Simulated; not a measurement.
# Ga2Ta7ZrSe16, PBE: a self-consistent calculation at fixed positions

Program: an electronic-structure code (development build), plane waves with its own PAW datasets. The cell is a crystal's, with a point defect. It was generated, and needn't be a real material.

## Input

Lengths are in Å, energies in eV and positions fractional. Keys for the starting density, mixing and convergence are left out.

```yaml
crystal:
  lattice:
    - [-5.028448, 10.152054, 5.154388]
    - [4.919485, 0.011644, 5.022136]
    - [4.949191, 5.04543, -0.018062]
  atoms:
    - { symbol: Ga, position: [0.000275, 0.00264, 0.996728] }
    - { symbol: Ga, position: [0.500365, 0.510744, 0.987663] }
    - { symbol: Ta, position: [0.303712, 0.908801, 0.604017] }
    - { symbol: Zr, position: [0.808298, 0.416962, 0.580365] }
    - { symbol: Ta, position: [0.103764, 0.706818, 0.597452] }
    - { symbol: Ta, position: [0.599933, 0.205742, 0.607702] }
    - { symbol: Ta, position: [0.298771, 0.884274, 0.214534] }
    - { symbol: Ta, position: [0.798594, 0.400494, 0.208385] }
    - { symbol: Ta, position: [0.302713, 0.495411, 0.605318] }
    - { symbol: Ta, position: [0.802938, 0.991416, 0.609166] }
    - { symbol: Se, position: [0.186516, 0.56596, 0.364387] }
    - { symbol: Se, position: [0.688652, 0.048863, 0.352506] }
    - { symbol: Se, position: [0.445049, 0.803144, 0.369575] }
    - { symbol: Se, position: [0.946032, 0.324366, 0.361356] }
    - { symbol: Se, position: [0.174611, 0.551011, 0.903078] }
    - { symbol: Se, position: [0.685969, 0.047202, 0.895701] }
    - { symbol: Se, position: [0.183452, 0.085294, 0.366694] }
    - { symbol: Se, position: [0.68015, 0.593298, 0.350075] }
    - { symbol: Se, position: [0.434369, 0.280811, 0.87122] }
    - { symbol: Se, position: [0.928293, 0.790844, 0.884716] }
    - { symbol: Se, position: [0.207773, 0.080147, 0.851158] }
    - { symbol: Se, position: [0.701437, 0.564833, 0.874752] }
    - { symbol: Se, position: [0.430624, 0.314585, 0.405308] }
    - { symbol: Se, position: [0.934741, 0.812297, 0.390114] }
    - { symbol: Se, position: [0.431466, 0.836291, 0.870295] }
    - { symbol: Se, position: [0.927754, 0.328607, 0.881757] }
kpoints:
  mp_grid: { grid: [2, 3, 3], shift: [0.5, 0.5, 0.5] }
magnetization:
  spin_polarized: false
scf:
  occupations: { method: gaussian, width: 0.0151 }
  lower_state_search: "off"
hamiltonian:
  pseudopotentials: { kind: paw }
  xc: pbe
basis:
  ecutwfc: 420
```

## Result

- Free energy: -168793.5513 eV per cell, -6492.0597 eV per atom (its zero depends on the PAW datasets)
- Energy extrapolated to zero smearing: -168793.5506 eV per cell
- Valence electrons: 385
- k-points at the start of the run: 9
- Spin: not polarised

Electrons near each atom are the smooth valence density's integral over a sphere (radii in Å: Ga 1.40, Ta 1.40, Zr 1.40, Se 1.40). The spheres may overlap, only waves up to 11 Å⁻¹ are summed, and the values aren't ionic charges.

| Atom | Electrons |
|---|---|
| Ga 1 | 12.45 |
| Ga 2 | 12.34 |
| Ta 3 | 11.57 |
| Zr 4 | 10.72 |
| Ta 5 | 11.73 |
| Ta 6 | 11.59 |
| Ta 7 | 11.91 |
| Ta 8 | 11.84 |
| Ta 9 | 11.77 |
| Ta 10 | 11.62 |
| Se 11 | 15.76 |
| Se 12 | 15.36 |
| Se 13 | 15.64 |
| Se 14 | 15.69 |
| Se 15 | 15.50 |
| Se 16 | 15.56 |
| Se 17 | 15.52 |
| Se 18 | 15.53 |
| Se 19 | 15.28 |
| Se 20 | 15.28 |
| Se 21 | 15.29 |
| Se 22 | 15.26 |
| Se 23 | 15.28 |
| Se 24 | 15.31 |
| Se 25 | 15.32 |
| Se 26 | 15.26 |

Long-wave Fourier components of the smooth valence density, as its integral over the cell times exp(-iG·r), in electrons:

| h k l | d, Å | Re | Im |
|---|---|---|---|
| 1 0 0 | 11.731 | -0.08 | -0.57 |
| 1 0 1 | 6.075 | 5.25 | 2.56 |
| 0 1 0 | 6.054 | -0.19 | 4.03 |
| 0 1 1 | 5.975 | 4.65 | 3.23 |
| 2 0 0 | 5.865 | -24.2 | 22.1 |
| 0 0 1 | 5.810 | -17.8 | 13.1 |
| 1 1 1 | 5.780 | -28.2 | -22.3 |
| 1 -1 0 | 5.764 | -19.8 | -16.2 |
| 1 1 0 | 5.064 | 23.6 | -0.57 |
| 2 0 1 | 5.058 | 25.9 | 0.28 |
| 1 -1 -1 | 4.961 | 17.7 | -1.02 |
| 2 1 1 | 4.644 | -1.06 | 2.53 |
| 1 0 -1 | 4.628 | -2.24 | 9.44 |
| 2 -1 0 | 4.590 | -4.08 | 2.17 |

This state isn't known to be the ground state.
